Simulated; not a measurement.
# CuSb8Eu2, PBE: a self-consistent calculation at fixed positions

Program: an electronic-structure code (development build), plane waves with its own PAW datasets. The cell is a crystal's, with a point defect. It was generated, and needn't be a real material.

## Input

Lengths are in Å, energies in eV and positions fractional. Keys for the starting density, mixing and convergence are left out.

```yaml
crystal:
  lattice:
    - [4.539878, -0.000578, -0.011655]
    - [2.271029, -8.588664, -0.02719]
    - [0.019126, -0.018601, -7.488463]
  atoms:
    - { symbol: Cu, position: [0.757058, 0.475133, 0.740019] }
    - { symbol: Sb, position: [0.335159, 0.377124, 0.951283] }
    - { symbol: Sb, position: [0.724798, 0.607666, 0.447696] }
    - { symbol: Sb, position: [0.689231, 0.614079, 0.060785] }
    - { symbol: Sb, position: [0.339819, 0.36655, 0.567931] }
    - { symbol: Sb, position: [0.938417, 0.136852, 0.733445] }
    - { symbol: Sb, position: [0.058642, 0.850638, 0.233691] }
    - { symbol: Eu, position: [0.125424, 0.75517, 0.761564] }
    - { symbol: Eu, position: [0.899412, 0.211703, 0.257983] }
    - { symbol: Sb, position: [0.541866, 0.000728, 0.99171] }
    - { symbol: Sb, position: [0.502961, 0.008587, 0.493129] }
kpoints:
  mp_grid: { grid: [4, 2, 3], shift: [0.5, 0.5, 0.5] }
magnetization:
  spin_polarized: false
scf:
  occupations: { method: fermi_dirac }
  lower_state_search: "off"
hamiltonian:
  pseudopotentials: { kind: paw }
  xc: pbe
basis:
  ecutwfc: 420
```

## Result

- Free energy: -76022.5160 eV per cell, -6911.1378 eV per atom (its zero depends on the PAW datasets)
- Energy extrapolated to zero smearing: -76021.6167 eV per cell
- Valence electrons: 173
- k-points at the start of the run: 12
- Spin: not polarised

Electrons near each atom are the smooth valence density's integral over a sphere (radii in Å: Cu 1.40, Sb 1.40, Eu 1.40). The spheres may overlap, only waves up to 11 Å⁻¹ are summed, and the values aren't ionic charges.

| Atom | Electrons |
|---|---|
| Cu 1 | 18.67 |
| Sb 2 | 13.08 |
| Sb 3 | 13.12 |
| Sb 4 | 13.08 |
| Sb 5 | 13.12 |
| Sb 6 | 13.08 |
| Sb 7 | 13.06 |
| Eu 8 | 14.71 |
| Eu 9 | 14.74 |
| Sb 10 | 13.06 |
| Sb 11 | 13.07 |

Long-wave Fourier components of the smooth valence density, as its integral over the cell times exp(-iG·r), in electrons:

| h k l | d, Å | Re | Im |
|---|---|---|---|
| 0 1 0 | 8.588 | -9.36 | -4.69 |
| 0 0 1 | 7.488 | -0.48 | 18.4 |
| 0 1 1 | 5.658 | 7.32 | -13.8 |
| 0 1 -1 | 5.630 | -6.48 | 23.6 |
| 1 1 0 | 4.389 | 2.84 | -9.81 |
| 1 0 0 | 4.389 | 0.52 | 20.8 |
| 0 2 0 | 4.294 | 13.0 | -1.39 |
| 1 1 1 | 3.797 | -0.61 | 7.80 |
| 1 0 1 | 3.792 | 2.84 | -4.11 |
| 1 0 -1 | 3.780 | -6.04 | 1.04 |
| 1 1 -1 | 3.776 | 5.17 | 2.24 |
| 0 0 2 | 3.744 | -6.96 | -4.10 |
| 0 2 1 | 3.733 | -6.30 | 17.5 |
| 0 2 -1 | 3.717 | 4.45 | -10.1 |

This state isn't known to be the ground state.
